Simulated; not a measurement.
# Re2B4, a composed functional: a self-consistent calculation at fixed positions

Program: an electronic-structure code (development build), plane waves with its own PAW datasets. The cell matches entry 2310090 of the Crystallography Open Database, at 1.043 times its volume per atom.

## Input

Lengths are in Å, energies in eV and positions fractional. Keys for the starting density, mixing and convergence are left out.

```yaml
crystal:
  lattice:
    - [1.470283, 2.546601, 0.0]
    - [-1.470283, 2.546601, 0.0]
    - [0.0, 0.0, 7.582604]
  atoms:
    - { symbol: Re, position: [0.3333, 0.3334, 0.25] }
    - { symbol: Re, position: [0.6666, 0.6667, 0.75] }
    - { symbol: B, position: [0.3333, 0.3334, 0.548] }
    - { symbol: B, position: [0.6666, 0.6667, 0.048] }
    - { symbol: B, position: [0.3333, 0.3334, 0.952] }
    - { symbol: B, position: [0.6667, 0.6667, 0.452] }
kpoints:
  mp_grid: { grid: [4, 4, 1], shift: [0, 0, 0] }
magnetization:
  spin_polarized: false
scf:
  occupations: { method: cold, width: 0.1314 }
hamiltonian:
  pseudopotentials: { kind: paw }
  xc:
    exchange: pbe
    correlation: pbe
    exx: { coeff: 0.401, omega: 0.104 }
basis:
  ecutwfc: 420
```

## Result

The hybrid ran on the mesh above. Its free energy and density were then corrected to a 7×7×3 mesh, by adding the change that a PBE run showed between the two meshes.

- Free energy: -22367.1471 eV per cell, -3727.8578 eV per atom (its zero depends on the PAW datasets)
- Valence electrons: 42
- k-points at the start of the run: 10
- Spin: not polarised

Electrons near each atom are the smooth valence density's integral over a sphere (radii in Å: Re 1.40, B 1.15). The spheres may overlap, only waves up to 11 Å⁻¹ are summed, and the values aren't ionic charges.

| Atom | Electrons |
|---|---|
| Re 1 | 14.04 |
| Re 2 | 14.04 |
| B 3 | 3.32 |
| B 4 | 3.32 |
| B 5 | 3.32 |
| B 6 | 3.32 |

Long-wave Fourier components of the smooth valence density, as its integral over the cell times exp(-iG·r), in electrons:

| h k l | d, Å | Re | Im |
|---|---|---|---|
| 0 0 2 | 3.791 | -14.1 | 0.00 |
| 0 1 0 | 2.547 | -8.73 | 0.00 |
| 1 0 0 | 2.547 | -8.73 | 0.00 |
| 1 1 0 | 2.547 | -8.71 | 0.00 |
| 0 1 1 | 2.414 | -9.82 | 0.00 |
| 0 1 -1 | 2.414 | 9.82 | 0.00 |
| 1 0 1 | 2.414 | -9.82 | 0.00 |
| 1 0 -1 | 2.414 | 9.82 | 0.00 |
| 1 1 1 | 2.414 | 9.81 | 0.00 |
| 1 1 -1 | 2.414 | -9.81 | 0.00 |
| 0 1 2 | 2.114 | 3.93 | 0.00 |
| 0 1 -2 | 2.114 | 3.93 | 0.00 |
| 1 0 2 | 2.114 | 3.93 | 0.00 |
| 1 0 -2 | 2.114 | 3.93 | 0.00 |

A later search on this cell and these settings reached a state 3.0 meV per atom lower, so the state above isn't the ground state.
